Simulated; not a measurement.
# Tm4InGe4Ni2, PBE: a self-consistent calculation at fixed positions

Program: an electronic-structure code (development build), plane waves with its own PAW datasets. The cell is a crystal's, with a point defect. It was generated, and needn't be a real material.

## Input

Lengths are in Å, energies in eV and positions fractional. Keys for the starting density, mixing and convergence are left out.

```yaml
crystal:
  lattice:
    - [0.103663, 4.004971, 0.027218]
    - [7.53793, -1.813111, -0.00281]
    - [2.188058, 0.011891, -6.274741]
  atoms:
    - { symbol: Tm, position: [0.430877, 0.833596, 0.391184] }
    - { symbol: In, position: [0.604421, 0.181315, 0.618028] }
    - { symbol: Tm, position: [0.354259, 0.681312, 0.945549] }
    - { symbol: Tm, position: [0.630402, 0.3224, 0.049639] }
    - { symbol: Tm, position: [0.000571, 0.999174, 0.011091] }
    - { symbol: Ge, position: [0.189226, 0.401817, 0.749333] }
    - { symbol: Ge, position: [0.796187, 0.595599, 0.264863] }
    - { symbol: Ge, position: [0.074672, 0.141919, 0.321142] }
    - { symbol: Ge, position: [0.941234, 0.882853, 0.655266] }
    - { symbol: Ni, position: [0.2112, 0.429776, 0.367025] }
    - { symbol: Ni, position: [0.772636, 0.548211, 0.640561] }
kpoints:
  mp_grid: { grid: [5, 3, 3], shift: [0.0, 0.5, 0.5] }
magnetization:
  spin_polarized: false
scf:
  occupations: { method: fermi_dirac }
  lower_state_search: "off"
hamiltonian:
  pseudopotentials: { kind: paw }
  xc: pbe
basis:
  ecutwfc: 420
```

## Result

- Free energy: -86106.0812 eV per cell, -7827.8256 eV per atom (its zero depends on the PAW datasets)
- Energy extrapolated to zero smearing: -86105.4230 eV per cell
- Valence electrons: 197
- k-points at the start of the run: 23
- Spin: not polarised

Electrons near each atom are the smooth valence density's integral over a sphere (radii in Å: Tm 1.40, In 1.40, Ge 1.40, Ni 1.38). The spheres may overlap, only waves up to 11 Å⁻¹ are summed, and the values aren't ionic charges.

| Atom | Electrons |
|---|---|
| Tm 1 | 21.11 |
| In 2 | 11.50 |
| Tm 3 | 21.06 |
| Tm 4 | 21.20 |
| Tm 5 | 21.18 |
| Ge 6 | 13.44 |
| Ge 7 | 13.35 |
| Ge 8 | 13.44 |
| Ge 9 | 13.27 |
| Ni 10 | 17.97 |
| Ni 11 | 18.01 |

Long-wave Fourier components of the smooth valence density, as its integral over the cell times exp(-iG·r), in electrons:

| h k l | d, Å | Re | Im |
|---|---|---|---|
| 0 1 0 | 7.163 | -16.7 | 4.37 |
| 0 0 1 | 6.277 | -0.14 | -6.73 |
| 0 1 1 | 5.747 | 0.48 | -11.1 |
| 0 1 -1 | 4.101 | 9.74 | -0.53 |
| 1 0 0 | 3.907 | 4.41 | -3.51 |
| 1 -1 0 | 3.802 | 12.1 | 5.64 |
| 0 2 1 | 3.672 | -7.29 | -4.01 |
| 0 2 0 | 3.581 | 8.76 | 12.4 |
| 1 0 1 | 3.437 | -9.29 | 3.87 |
| 1 -1 -1 | 3.406 | -0.62 | -5.24 |
| 0 1 2 | 3.300 | 2.78 | 3.72 |
| 1 0 -1 | 3.209 | 8.25 | -3.40 |
| 1 1 0 | 3.149 | 23.3 | -10.8 |
| 0 0 2 | 3.139 | 11.7 | 7.06 |

This state isn't known to be the ground state.
